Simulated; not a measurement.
# BrSbBi2O4, a composed functional: a self-consistent calculation at fixed positions

Program: an electronic-structure code (development build), plane waves with its own PAW datasets. The cell is a known structure type with other elements put in, at an estimated volume. It was generated, and needn't be a real material.

## Input

Lengths are in Å, energies in eV and positions fractional. Keys for the starting density, mixing and convergence are left out.

```yaml
crystal:
  lattice:
    - [3.926181, 0.0, 0.0]
    - [0.0, 3.926181, 0.0]
    - [0.0, 0.0, 9.235826]
  atoms:
    - { symbol: Br, position: [0.0, 0.0, 0.5] }
    - { symbol: Sb, position: [0.0, 0.0, 0.0] }
    - { symbol: Bi, position: [0.5, 0.5, 0.7256] }
    - { symbol: Bi, position: [0.5, 0.5, 0.2744] }
    - { symbol: O, position: [0.5, 0.0, 0.841] }
    - { symbol: O, position: [0.0, 0.5, 0.841] }
    - { symbol: O, position: [0.5, 0.0, 0.159] }
    - { symbol: O, position: [0.0, 0.5, 0.159] }
kpoints:
  mp_grid: { grid: [5, 5, 2], shift: [0.5, 0.5, 0.0] }
magnetization:
  spin_polarized: false
scf:
  occupations: { method: fermi_dirac }
  lower_state_search: "off"
hamiltonian:
  pseudopotentials: { kind: paw }
  xc: { exchange: pbe, correlation: lda }
basis:
  ecutwfc: 420
```

## Result

- Free energy: -36655.0611 eV per cell, -4581.8826 eV per atom (its zero depends on the PAW datasets)
- Energy extrapolated to zero smearing: -36655.0610 eV per cell
- Valence electrons: 76
- k-points at the start of the run: 12
- Spin: not polarised

Electrons near each atom are the smooth valence density's integral over a sphere (radii in Å: Br 1.40, Sb 1.40, Bi 1.40, O 0.95). The spheres may overlap, only waves up to 11 Å⁻¹ are summed, and the values aren't ionic charges.

| Atom | Electrons |
|---|---|
| Br 1 | 6.13 |
| Sb 2 | 12.74 |
| Bi 3 | 12.73 |
| Bi 4 | 12.73 |
| O 5 | 5.69 |
| O 6 | 5.69 |
| O 7 | 5.69 |
| O 8 | 5.69 |

Long-wave Fourier components of the smooth valence density, as its integral over the cell times exp(-iG·r), in electrons:

| h k l | d, Å | Re | Im |
|---|---|---|---|
| 0 0 1 | 9.236 | 15.9 | 0.00 |
| 0 0 2 | 4.618 | -13.4 | 0.00 |
| 0 1 0 | 3.926 | -4.83 | 0.00 |
| 1 0 0 | 3.926 | -4.83 | 0.00 |
| 0 1 1 | 3.613 | 9.12 | 0.00 |
| 0 1 -1 | 3.613 | 9.12 | 0.00 |
| 1 0 1 | 3.613 | 9.12 | 0.00 |
| 1 0 -1 | 3.613 | 9.12 | 0.00 |
| 0 0 3 | 3.079 | -5.12 | 0.00 |
| 0 1 2 | 2.991 | 26.6 | 0.00 |
| 0 1 -2 | 2.991 | 26.6 | 0.00 |
| 1 0 2 | 2.991 | 26.6 | 0.00 |
| 1 0 -2 | 2.991 | 26.6 | 0.00 |
| 1 1 0 | 2.776 | 7.90 | 0.00 |

This state isn't known to be the ground state.
